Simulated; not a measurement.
# Sr11O12, PBE +U: a self-consistent calculation at fixed positions

Program: an electronic-structure code (development build), plane waves with its own PAW datasets. The cell is a crystal's, with a point defect. It was generated, and needn't be a real material.

## Input

Lengths are in Å, energies in eV and positions fractional. Keys for the starting density, mixing and convergence are left out.

```yaml
crystal:
  lattice:
    - [0.0, 5.23601421, 5.23601421]
    - [5.23601421, 0.0, 5.23601421]
    - [7.85402131, 7.85402131, 0.0]
  atoms:
    - { symbol: Sr, position: [0.0, 0.0, 0.333333333] }
    - { symbol: Sr, position: [0.0, 0.0, 0.666666667] }
    - { symbol: Sr, position: [0.0, 0.5, 0.0] }
    - { symbol: Sr, position: [0.0, 0.5, 0.333333333] }
    - { symbol: Sr, position: [0.0, 0.5, 0.666666667] }
    - { symbol: Sr, position: [0.5, 0.0, 0.0] }
    - { symbol: Sr, position: [0.5, 0.0, 0.333333333] }
    - { symbol: Sr, position: [0.5, 0.0, 0.666666667] }
    - { symbol: Sr, position: [0.5, 0.5, 0.0] }
    - { symbol: Sr, position: [0.5, 0.5, 0.333333333] }
    - { symbol: Sr, position: [0.5, 0.5, 0.666666667] }
    - { symbol: O, position: [0.25, 0.25, 0.166666667] }
    - { symbol: O, position: [0.25, 0.25, 0.5] }
    - { symbol: O, position: [0.25, 0.25, 0.833333333], spin: 1.0 }
    - { symbol: O, position: [0.25, 0.75, 0.166666667] }
    - { symbol: O, position: [0.25, 0.75, 0.5] }
    - { symbol: O, position: [0.25, 0.75, 0.833333333] }
    - { symbol: O, position: [0.75, 0.25, 0.166666667] }
    - { symbol: O, position: [0.75, 0.25, 0.5] }
    - { symbol: O, position: [0.75, 0.25, 0.833333333] }
    - { symbol: O, position: [0.75, 0.75, 0.166666667], spin: 1.0 }
    - { symbol: O, position: [0.75, 0.75, 0.5] }
    - { symbol: O, position: [0.75, 0.75, 0.833333333] }
kpoints:
  mp_grid: { grid: [3, 3, 2], shift: [0.5, 0.5, 0.5] }
magnetization:
  spin_polarized: true
scf:
  occupations: { method: fermi_dirac }
hamiltonian:
  pseudopotentials: { kind: paw }
  xc: pbe
  hubbard:
    projectors: all-electron-ortho-atomic
    sites: [{ species: O, l: p, u_eff: 5.42 }]
basis:
  ecutwfc: 420
```

## Result

- Free energy: -45807.3519 eV per cell, -1991.6240 eV per atom (its zero depends on the PAW datasets)
- Energy extrapolated to zero smearing: -45807.3515 eV per cell
- Valence electrons: 182
- k-points at the start of the run: 6
- Spin: collinear
- Total spin moment of the cell: about 1.9 μB

Electrons near each atom are the smooth valence density's integral over a sphere (radii in Å: Sr 1.40, O 0.95). The spheres may overlap, only waves up to 11 Å⁻¹ are summed, and the values aren't ionic charges. The spin moments are the program's own, from other spheres that don't overlap.

| Atom | Electrons | Spin moment, μB |
|---|---|---|
| Sr 1 | 8.07 | 0.00 |
| Sr 2 | 8.07 | 0.00 |
| Sr 3 | 8.05 | 0.00 |
| Sr 4 | 8.06 | 0.00 |
| Sr 5 | 8.06 | 0.00 |
| Sr 6 | 8.05 | 0.00 |
| Sr 7 | 8.06 | 0.00 |
| Sr 8 | 8.06 | 0.00 |
| Sr 9 | 8.06 | 0.00 |
| Sr 10 | 8.08 | 0.01 |
| Sr 11 | 8.08 | 0.01 |
| O 12 | 5.68 | 0.00 |
| O 13 | 5.68 | 0.01 |
| O 14 | 5.45 | 0.89 |
| O 15 | 5.64 | 0.01 |
| O 16 | 5.68 | 0.00 |
| O 17 | 5.64 | 0.01 |
| O 18 | 5.64 | 0.01 |
| O 19 | 5.68 | 0.00 |
| O 20 | 5.64 | 0.01 |
| O 21 | 5.45 | 0.89 |
| O 22 | 5.68 | 0.01 |
| O 23 | 5.68 | 0.00 |

Long-wave Fourier components of the smooth valence density, as its integral over the cell times exp(-iG·r), in electrons:

| h k l | d, Å | Re | Im |
|---|---|---|---|
| 0 0 1 | 9.069 | -8.87 | 0.00 |
| 1 1 1 | 6.413 | -7.48 | 0.00 |
| 0 1 0 | 6.046 | -7.69 | 0.00 |
| 1 0 0 | 6.046 | -7.69 | 0.00 |
| 0 1 1 | 6.046 | -8.32 | 0.00 |
| 1 0 1 | 6.046 | -8.32 | 0.00 |
| 1 1 0 | 5.236 | -6.27 | 0.00 |
| 1 1 2 | 5.236 | -7.62 | 0.00 |
| 0 0 2 | 4.535 | -6.39 | 0.00 |
| 0 1 -1 | 4.399 | -5.96 | 0.00 |
| 1 0 -1 | 4.399 | -5.96 | 0.00 |
| 0 1 2 | 4.399 | -7.19 | 0.00 |
| 1 0 2 | 4.399 | -7.19 | 0.00 |
| 1 -1 0 | 3.702 | -6.49 | 0.00 |

This state isn't known to be the ground state.
